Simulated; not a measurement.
# Te2FeDy6, a composed functional: a self-consistent calculation at fixed positions

Program: an electronic-structure code (development build), plane waves with its own PAW datasets. The cell is a crystal's, with a point defect. It was generated, and needn't be a real material.

## Input

Lengths are in Å, energies in eV and positions fractional. Keys for the starting density, mixing and convergence are left out.

```yaml
crystal:
  lattice:
    - [8.456348, 0.048638, -0.028766]
    - [-4.186052, 7.204264, -0.021941]
    - [-0.014008, -0.020425, 4.001111]
  atoms:
    - { symbol: Te, position: [0.355555, 0.684486, 0.004298] }
    - { symbol: Fe, position: [0.681755, 0.333175, 0.012592] }
    - { symbol: Dy, position: [0.606503, 0.001068, 0.504323] }
    - { symbol: Dy, position: [0.397623, 0.384108, 0.501874] }
    - { symbol: Dy, position: [0.992202, 0.597068, 0.547655] }
    - { symbol: Te, position: [0.991174, 0.975124, 0.491412] }
    - { symbol: Dy, position: [0.241944, 0.987271, 0.007063] }
    - { symbol: Dy, position: [0.77037, 0.753882, 0.982674] }
    - { symbol: Dy, position: [0.007925, 0.252846, 0.009408] }
kpoints:
  mp_grid: { grid: [3, 3, 5], shift: [0.0, 0.0, 0.0] }
magnetization:
  spin_polarized: false
scf:
  occupations: { method: fermi_dirac }
  lower_state_search: "off"
hamiltonian:
  pseudopotentials: { kind: paw }
  xc: { exchange: { rpw86: 0.61, b88: 0.39 }, correlation: lda }
basis:
  ecutwfc: 420
```

## Result

- Free energy: -83069.3493 eV per cell, -9229.9277 eV per atom (its zero depends on the PAW datasets)
- Energy extrapolated to zero smearing: -83068.0646 eV per cell
- Valence electrons: 168
- k-points at the start of the run: 23
- Spin: not polarised

Electrons near each atom are the smooth valence density's integral over a sphere (radii in Å: Te 1.40, Fe 1.40, Dy 1.40). The spheres may overlap, only waves up to 11 Å⁻¹ are summed, and the values aren't ionic charges.

| Atom | Electrons |
|---|---|
| Te 1 | 14.33 |
| Fe 2 | 15.29 |
| Dy 3 | 17.94 |
| Dy 4 | 17.91 |
| Dy 5 | 17.96 |
| Te 6 | 14.60 |
| Dy 7 | 18.09 |
| Dy 8 | 18.17 |
| Dy 9 | 18.03 |

Long-wave Fourier components of the smooth valence density, as the integral over the cell of the density times exp(-iG·r), in electrons:

| h k l | d, Å | Re | Im |
|---|---|---|---|
| 1 0 0 | 7.336 | 10.0 | 3.45 |
| 1 -1 0 | 7.262 | 6.23 | -4.50 |
| 0 1 0 | 7.228 | 8.87 | 1.99 |
| 2 -1 0 | 4.228 | 5.33 | -8.29 |
| 1 1 0 | 4.207 | 0.43 | 2.91 |
| 1 -2 0 | 4.166 | 0.41 | 1.48 |
| 0 0 1 | 4.001 | 13.9 | 3.11 |
| 2 0 0 | 3.668 | 7.68 | 4.39 |
| 2 -2 0 | 3.631 | 7.16 | -3.09 |
| 0 2 0 | 3.614 | 2.90 | 10.4 |
| 1 0 -1 | 3.529 | 4.81 | -2.58 |
| 0 1 -1 | 3.515 | 5.60 | 3.87 |
| 1 -1 -1 | 3.506 | -3.34 | 1.43 |
| 1 -1 1 | 3.503 | 0.81 | -2.12 |

A later search on this cell and these settings reached a state 1.3 meV per atom lower, so the state above isn't the ground state. Spin polarisation was switched off, and a magnetic state may lie much lower.
